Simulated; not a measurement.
# P, a composed functional: a self-consistent calculation at fixed positions

Program: an electronic-structure code (development build), plane waves with its own PAW datasets. The system is an isolated atom, molecule or cluster in a periodic box.

## Input

Lengths are in Å, energies in eV and positions fractional. Keys for the starting density, mixing and convergence are left out.

```yaml
crystal:
  lattice:
    - [10.089464, 0.0, 0.0]
    - [0.0, 8.535369, 0.0]
    - [0.0, 0.0, 11.138522]
  atoms:
    - { symbol: P, position: [0.62835, 0.119407, 0.337465] }
kpoints:
  mp_grid: { grid: [1, 1, 1], shift: [0.0, 0.0, 0.0] }
magnetization:
  spin_polarized: false
scf:
  occupations: { method: fermi_dirac }
  lower_state_search: "off"
hamiltonian:
  pseudopotentials: { kind: paw }
  xc: { exchange: { b88: 0.24, rpw86: 0.76 }, correlation: pbe }
basis:
  ecutwfc: 420
```

## Result

- Free energy: -761.6911 eV per cell, -761.6911 eV per atom (its zero depends on the PAW datasets)
- Energy extrapolated to zero smearing: -761.4832 eV per cell
- Valence electrons: 5
- k-points at the start of the run: 1
- Spin: not polarised

Electrons near each atom are the smooth valence density's integral over a sphere (radii in Å: P 1.39). The spheres may overlap, only waves up to 11 Å⁻¹ are summed, and the values aren't ionic charges.

| Atom | Electrons |
|---|---|
| P 1 | 3.68 |

Long-wave Fourier components of the smooth valence density, as its integral over the cell times exp(-iG·r), in electrons:

| h k l | d, Å | Re | Im |
|---|---|---|---|
| 0 0 1 | 11.139 | -2.40 | -3.92 |
| 1 0 0 | 10.089 | -3.12 | 3.26 |
| 0 1 0 | 8.535 | 3.17 | -2.96 |
| 1 0 1 | 7.478 | 4.05 | 0.89 |
| 1 0 -1 | 7.478 | -1.05 | -4.01 |
| 0 1 1 | 6.775 | -3.84 | -1.07 |
| 0 1 -1 | 6.775 | 0.80 | 3.91 |
| 1 1 0 | 6.516 | -0.06 | 3.92 |
| 1 -1 0 | 6.516 | -3.91 | 0.22 |
| 1 1 1 | 5.625 | 3.11 | -1.84 |
| 1 1 -1 | 5.625 | -3.05 | -1.93 |
| 1 -1 1 | 5.625 | 2.06 | 2.97 |
| 1 -1 -1 | 5.625 | 1.71 | -3.18 |
| 0 0 2 | 5.569 | -1.63 | 3.19 |

This state isn't known to be the ground state.
